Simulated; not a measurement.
# In4O6, a composed functional: a self-consistent calculation at fixed positions

Program: an electronic-structure code (development build), plane waves with its own PAW datasets. The cell is strained, with displaced atoms. It was generated, and needn't be a real material.

## Input

Lengths are in Å, energies in eV and positions fractional. Keys for the starting density, mixing and convergence are left out.

```yaml
crystal:
  lattice:
    - [2.727683, 4.728482, 0.019111]
    - [-2.76421, 4.749571, 0.043094]
    - [-0.008965, -3.127694, 4.748754]
  atoms:
    - { symbol: In, position: [0.344017, 0.32892, 0.086156] }
    - { symbol: In, position: [0.132403, 0.168705, 0.434687] }
    - { symbol: In, position: [0.605283, 0.678202, 0.944089] }
    - { symbol: In, position: [0.841013, 0.859033, 0.578573] }
    - { symbol: O, position: [0.524182, 0.96301, 0.757411] }
    - { symbol: O, position: [0.262931, 0.509097, 0.713273] }
    - { symbol: O, position: [0.94176, 0.245416, 0.72379] }
    - { symbol: O, position: [0.44215, 0.074875, 0.25812] }
    - { symbol: O, position: [0.754425, 0.418603, 0.262547] }
    - { symbol: O, position: [0.062614, 0.706831, 0.230854] }
kpoints:
  mp_grid: { grid: [4, 4, 4], shift: [0.5, 0.5, 0.5] }
magnetization:
  spin_polarized: false
scf:
  occupations: { method: fermi_dirac }
  lower_state_search: "off"
hamiltonian:
  pseudopotentials: { kind: paw }
  xc: { exchange: r2scan, correlation: pbesol }
basis:
  ecutwfc: 500
```

## Result

- Free energy: -25903.4798 eV per cell, -2590.3480 eV per atom (its zero depends on the PAW datasets)
- Energy extrapolated to zero smearing: -25903.4798 eV per cell
- Valence electrons: 88
- k-points at the start of the run: 32
- Spin: not polarised

Electrons near each atom are the smooth valence density's integral over a sphere (radii in Å: In 1.40, O 0.95). The spheres may overlap, only waves up to 11 Å⁻¹ are summed, and the values aren't ionic charges.

| Atom | Electrons |
|---|---|
| In 1 | 12.22 |
| In 2 | 12.00 |
| In 3 | 11.57 |
| In 4 | 11.45 |
| O 5 | 5.80 |
| O 6 | 5.79 |
| O 7 | 5.74 |
| O 8 | 5.93 |
| O 9 | 5.79 |
| O 10 | 5.75 |

Long-wave Fourier components of the smooth valence density, as its integral over the cell times exp(-iG·r), in electrons:

| h k l | d, Å | Re | Im |
|---|---|---|---|
| 0 0 1 | 4.769 | -1.99 | -1.12 |
| 0 1 0 | 4.542 | 0.63 | -4.54 |
| 1 0 0 | 4.495 | -1.87 | -2.34 |
| 1 1 -1 | 4.481 | -1.92 | -1.64 |
| 1 1 0 | 3.975 | -16.4 | 0.24 |
| 1 0 -1 | 3.951 | -12.8 | -0.59 |
| 0 1 -1 | 3.941 | -5.55 | 0.40 |
| 0 1 1 | 2.881 | -19.6 | 5.67 |
| 1 0 1 | 2.853 | -23.1 | -1.76 |
| 1 1 -2 | 2.837 | -24.5 | -4.49 |
| 1 2 -1 | 2.747 | 16.0 | 0.24 |
| 1 -1 0 | 2.746 | 13.8 | 4.45 |
| 2 1 -1 | 2.729 | 14.1 | 6.74 |
| 1 1 1 | 2.464 | -0.06 | 0.33 |

This state isn't known to be the ground state.
